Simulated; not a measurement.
# HgPb6O8, LDA: a self-consistent calculation at fixed positions

Program: an electronic-structure code (development build), plane waves with its own PAW datasets. The cell is a known structure type with other elements put in, then strained and with its atoms displaced. It was generated, and needn't be a real material.

## Input

Lengths are in Å, energies in eV and positions fractional. Keys for the starting density, mixing and convergence are left out.

```yaml
crystal:
  lattice:
    - [-0.07802, 5.492397, 5.493515]
    - [5.410144, -0.022813, 5.438308]
    - [5.383481, 5.410526, 0.003851]
  atoms:
    - { symbol: Hg, position: [0.018769, 0.980593, 0.997831] }
    - { symbol: Pb, position: [0.992371, 0.023955, 0.492236] }
    - { symbol: Pb, position: [0.50418, 0.503135, 0.987611] }
    - { symbol: Pb, position: [0.500654, 0.01543, 0.9795] }
    - { symbol: Pb, position: [0.000625, 0.504588, 0.507411] }
    - { symbol: Pb, position: [0.478411, 0.992114, 0.53699] }
    - { symbol: Pb, position: [0.999109, 0.51847, 0.980057] }
    - { symbol: O, position: [0.13313, 0.137201, 0.147018] }
    - { symbol: O, position: [0.446711, 0.852933, 0.850218] }
    - { symbol: O, position: [0.142999, 0.150072, 0.564773] }
    - { symbol: O, position: [0.840726, 0.435994, 0.844599] }
    - { symbol: O, position: [0.563262, 0.147359, 0.133051] }
    - { symbol: O, position: [0.85565, 0.837515, 0.853479] }
    - { symbol: O, position: [0.149546, 0.561974, 0.149794] }
    - { symbol: O, position: [0.846473, 0.860479, 0.440592] }
kpoints:
  mp_grid: { grid: [3, 3, 3], shift: [0.5, 0.5, 0.5] }
magnetization:
  spin_polarized: false
scf:
  occupations: { method: fermi_dirac }
  lower_state_search: "off"
hamiltonian:
  pseudopotentials: { kind: paw }
  xc: lda
basis:
  ecutwfc: 420
```

## Result

- Free energy: -87563.1620 eV per cell, -5837.5441 eV per atom (its zero depends on the PAW datasets)
- Energy extrapolated to zero smearing: -87563.0371 eV per cell
- Valence electrons: 152
- k-points at the start of the run: 14
- Spin: not polarised

Electrons near each atom are the smooth valence density's integral over a sphere (radii in Å: Hg 1.40, Pb 1.40, O 0.95). The spheres may overlap, only waves up to 11 Å⁻¹ are summed, and the values aren't ionic charges.

| Atom | Electrons |
|---|---|
| Hg 1 | 18.23 |
| Pb 2 | 12.04 |
| Pb 3 | 12.05 |
| Pb 4 | 12.03 |
| Pb 5 | 12.05 |
| Pb 6 | 12.12 |
| Pb 7 | 12.06 |
| O 8 | 5.51 |
| O 9 | 5.65 |
| O 10 | 5.56 |
| O 11 | 5.57 |
| O 12 | 5.49 |
| O 13 | 5.58 |
| O 14 | 5.50 |
| O 15 | 5.50 |

Long-wave Fourier components of the smooth valence density, as its integral over the cell times exp(-iG·r), in electrons:

| h k l | d, Å | Re | Im |
|---|---|---|---|
| 1 0 0 | 6.381 | 27.8 | -1.69 |
| 0 1 0 | 6.295 | 27.6 | 1.88 |
| 1 1 1 | 6.260 | 28.6 | -1.39 |
| 0 0 1 | 6.254 | 28.0 | 7.41 |
| 1 1 0 | 5.464 | -16.1 | -1.02 |
| 1 0 1 | 5.462 | -18.0 | -4.30 |
| 0 1 1 | 5.435 | -16.5 | 3.80 |
| 1 -1 0 | 3.890 | -0.92 | -4.37 |
| 2 1 1 | 3.884 | -0.89 | -3.33 |
| 1 0 -1 | 3.871 | -1.33 | 2.81 |
| 0 1 -1 | 3.842 | -0.16 | 2.58 |
| 1 2 1 | 3.835 | -0.91 | 2.11 |
| 1 1 2 | 3.816 | -0.38 | 3.04 |
| 2 0 1 | 3.322 | 0.87 | -2.71 |

This state isn't known to be the ground state.
